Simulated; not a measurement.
# KCrF6Cs2, a composed functional: a self-consistent calculation at fixed positions

Program: an electronic-structure code (development build), plane waves with its own PAW datasets. The cell is disordered. It was generated, and needn't be a real material.

## Input

Lengths are in Å, energies in eV and positions fractional. Keys for the starting density, mixing and convergence are left out.

```yaml
crystal:
  lattice:
    - [5.284123, -0.155552, -0.646842]
    - [1.68672, 6.113946, 0.06695]
    - [1.342606, 0.02852, 6.198251]
  atoms:
    - { symbol: K, position: [0.730122, 0.821179, 0.405252] }
    - { symbol: Cr, position: [0.078005, 0.4746, 0.120298] }
    - { symbol: F, position: [0.281951, 0.157149, 0.239743] }
    - { symbol: F, position: [0.546211, 0.234022, 0.133167] }
    - { symbol: F, position: [0.795611, 0.271706, 0.263259] }
    - { symbol: F, position: [0.751762, 0.372084, 0.013552] }
    - { symbol: F, position: [0.67958, 0.613843, 0.88755] }
    - { symbol: F, position: [0.498371, 0.602248, 0.202292] }
    - { symbol: Cs, position: [0.370516, 0.389055, 0.588568] }
    - { symbol: Cs, position: [0.002874, 0.960785, 0.872273] }
kpoints:
  mp_grid: { grid: [4, 3, 3], shift: [0.5, 0.0, 0.0] }
magnetization:
  spin_polarized: false
scf:
  occupations: { method: fermi_dirac }
  lower_state_search: "off"
hamiltonian:
  pseudopotentials: { kind: paw }
  xc: { exchange: { slater: 0.49, rpbe: 0.51 }, correlation: pbe }
total_charge: 1
basis:
  ecutwfc: 420
```

## Result

- Free energy: -20755.1681 eV per cell, -2075.5168 eV per atom (its zero depends on the PAW datasets)
- Energy extrapolated to zero smearing: -20754.9006 eV per cell
- Valence electrons: 82
- k-points at the start of the run: 18
- Spin: not polarised

Electrons near each atom are the smooth valence density's integral over a sphere (radii in Å: K 1.40, Cr 1.40, F 0.96, Cs 1.40). The spheres may overlap, only waves up to 11 Å⁻¹ are summed, and the values aren't ionic charges.

| Atom | Electrons |
|---|---|
| K 1 | 7.82 |
| Cr 2 | 12.69 |
| F 3 | 6.61 |
| F 4 | 6.65 |
| F 5 | 6.68 |
| F 6 | 6.67 |
| F 7 | 6.60 |
| F 8 | 6.61 |
| Cs 9 | 6.66 |
| Cs 10 | 6.66 |

Long-wave Fourier components of the smooth valence density, as its integral over the cell times exp(-iG·r), in electrons:

| h k l | d, Å | Re | Im |
|---|---|---|---|
| 0 0 1 | 6.307 | 19.7 | -25.4 |
| 0 1 0 | 6.158 | -19.3 | -12.9 |
| 1 0 0 | 5.162 | -3.55 | 10.9 |
| 0 1 1 | 4.524 | -24.5 | 0.05 |
| 1 1 0 | 4.496 | -2.55 | -1.03 |
| 0 1 -1 | 4.298 | 0.29 | -12.9 |
| 1 0 1 | 4.154 | 5.70 | 8.13 |
| 1 1 1 | 3.857 | 4.39 | -1.44 |
| 1 0 -1 | 3.852 | 5.67 | 0.84 |
| 1 -1 0 | 3.573 | 6.75 | -2.38 |
| 1 1 -1 | 3.493 | 3.98 | -13.0 |
| 0 0 2 | 3.154 | -6.34 | -7.77 |
| 1 -1 1 | 3.141 | -5.56 | 2.22 |
| 0 2 0 | 3.079 | -1.70 | 1.42 |

This state isn't known to be the ground state.
